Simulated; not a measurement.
# CuNMn3, a composed functional: a self-consistent calculation at fixed positions

Program: an electronic-structure code (development build), plane waves with its own PAW datasets. The cell is a known structure type with other elements put in, then strained and with its atoms displaced. It was generated, and needn't be a real material.

## Input

Lengths are in Å, energies in eV and positions fractional. Keys for the starting density, mixing and convergence are left out.

```yaml
crystal:
  lattice:
    - [3.815414, 0.009553, 0.011924]
    - [0.009553, 3.798125, -0.009331]
    - [0.011924, -0.009331, 3.821184]
  atoms:
    - { symbol: Cu, position: [0.980888, 0.020667, 0.004786], spin: 1.0 }
    - { symbol: "N", position: [0.486647, 0.494515, 0.496096], spin: 0.0 }
    - { symbol: Mn, position: [0.980317, 0.483539, 0.483086], spin: 4.5 }
    - { symbol: Mn, position: [0.542497, 0.9817, 0.47792], spin: 4.5 }
    - { symbol: Mn, position: [0.473884, 0.528014, 0.993667], spin: 4.5 }
kpoints:
  mp_grid: { grid: [5, 5, 5], shift: [0, 0, 0] }
magnetization:
  spin_polarized: true
scf:
  occupations: { method: fermi_dirac, width: 0.0244 }
hamiltonian:
  pseudopotentials: { kind: paw }
  xc:
    exchange: hjs_pbesol
    correlation: pbesol
    exx: { coeff: 0.239, omega: 0.185 }
basis:
  ecutwfc: 420
```

## Result

- Free energy: -18606.7398 eV per cell, -3721.3480 eV per atom (its zero depends on the PAW datasets)
- Energy extrapolated to zero smearing: -18606.7396 eV per cell
- Valence electrons: 69
- k-points at the start of the run: 63
- Spin: collinear
- Total spin moment of the cell: about 11.0 μB

Electrons near each atom are the smooth valence density's integral over a sphere (radii in Å: Cu 1.40, N 1.02, Mn 1.40). The spheres may overlap, only waves up to 11 Å⁻¹ are summed, and the values aren't ionic charges. The spin moments are the program's own, from other spheres that don't overlap.

| Atom | Electrons | Spin moment, μB |
|---|---|---|
| Cu 1 | 18.84 | 0.10 |
| N 2 | 5.38 | -0.07 |
| Mn 3 | 15.13 | 3.20 |
| Mn 4 | 15.13 | 3.18 |
| Mn 5 | 15.10 | 3.24 |

Long-wave Fourier components of the smooth valence density, as its integral over the cell times exp(-iG·r), in electrons:

| h k l | d, Å | Re | Im |
|---|---|---|---|
| 0 0 1 | 3.821 | 0.57 | -3.00 |
| 1 0 0 | 3.815 | 0.79 | 4.25 |
| 0 1 0 | 3.798 | 0.46 | -0.02 |
| 1 0 1 | 2.708 | 7.58 | -3.84 |
| 0 1 -1 | 2.700 | 7.43 | 0.93 |
| 1 1 0 | 2.699 | 7.59 | -0.60 |
| 1 0 -1 | 2.692 | 6.37 | -2.90 |
| 0 1 1 | 2.687 | 7.26 | -1.15 |
| 1 -1 0 | 2.685 | 6.97 | 10.2 |
| 1 1 1 | 2.205 | 34.0 | 1.98 |
| 1 -1 1 | 2.205 | 33.3 | 4.59 |
| 1 1 -1 | 2.203 | 34.0 | -1.77 |
| 1 -1 -1 | 2.189 | 32.3 | 0.95 |
| 0 0 2 | 1.911 | 33.9 | 3.46 |

This state isn't known to be the ground state.
